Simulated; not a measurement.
# Au4U2In2, PBE: a self-consistent calculation at fixed positions

Program: an electronic-structure code (development build), plane waves with its own PAW datasets. The cell matches entry 1510434 of the Crystallography Open Database, at 1.032 times its volume per atom.

## Input

Lengths are in Å, energies in eV and positions fractional. Keys for the starting density, mixing and convergence are left out.

```yaml
crystal:
  lattice:
    - [3.52168578, 3.52168578, 7.04337156]
    - [7.04337156, 3.52168578, 3.52168578]
    - [3.52168578, 7.04337156, 3.52168578]
  atoms:
    - { symbol: Au, position: [0.125, 0.125, 0.125] }
    - { symbol: Au, position: [0.625, 0.625, 0.625] }
    - { symbol: Au, position: [0.375, 0.375, 0.375] }
    - { symbol: Au, position: [0.875, 0.875, 0.875] }
    - { symbol: U, position: [0.25, 0.25, 0.25], spin: 2.0 }
    - { symbol: U, position: [0.75, 0.75, 0.75], spin: -2.0 }
    - { symbol: In, position: [0.0, 0.0, 0.0] }
    - { symbol: In, position: [0.5, 0.5, 0.5] }
kpoints:
  mp_grid: { grid: [4, 4, 4], shift: [0.0, 0.0, 0.0] }
magnetization:
  spin_polarized: true
scf:
  occupations: { method: tetrahedron }
hamiltonian:
  pseudopotentials: { kind: paw }
  xc: pbe
basis:
  ecutwfc: 420
```

## Result

- Free energy: -91976.0550 eV per cell, -11497.0069 eV per atom (its zero depends on the PAW datasets)
- Valence electrons: 130
- k-points at the start of the run: 36 (the crystal's symmetry wasn't imposed)
- Spin: collinear
- Total spin moment of the cell: about 0.0 μB

Electrons near each atom are the smooth valence density's integral over a sphere (radii in Å: Au 1.40, U 1.40, In 1.40). The spheres may overlap, only waves up to 11 Å⁻¹ are summed, and the values aren't ionic charges. The spin moments are the program's own, from other spheres that don't overlap.

| Atom | Electrons | Spin moment, μB |
|---|---|---|
| Au 1 | 17.92 | 0.01 |
| Au 2 | 17.92 | -0.01 |
| Au 3 | 17.92 | 0.01 |
| Au 4 | 17.92 | -0.01 |
| U 5 | 10.87 | 2.13 |
| U 6 | 10.87 | -2.13 |
| In 7 | 11.47 | 0.00 |
| In 8 | 11.47 | 0.00 |

Long-wave Fourier components of the smooth valence density, as the integral over the cell of the density times exp(-iG·r), in electrons:

| h k l | d, Å | Re | Im |
|---|---|---|---|
| 1 0 1 | 4.066 | 2.60 | 0.00 |
| 1 1 0 | 4.066 | 2.59 | 0.00 |
| 0 1 1 | 4.066 | 2.59 | 0.00 |
| 2 2 2 | 4.066 | 2.59 | 0.00 |
| 2 1 1 | 3.522 | -22.2 | 0.00 |
| 1 1 2 | 3.522 | -22.2 | 0.00 |
| 1 2 1 | 3.522 | -22.2 | 0.00 |
| 0 1 -1 | 2.490 | 58.6 | 0.00 |
| 1 0 -1 | 2.490 | 58.7 | 0.00 |
| 1 -1 0 | 2.490 | 58.6 | 0.00 |
| 3 2 3 | 2.490 | 58.6 | 0.00 |
| 3 3 2 | 2.490 | 58.6 | 0.00 |
| 2 3 3 | 2.490 | 58.6 | 0.00 |
| 2 0 0 | 2.124 | 5.23 | 0.00 |

This state isn't known to be the ground state. An open f shell has many self-consistent states, and a run often ends in a higher one.
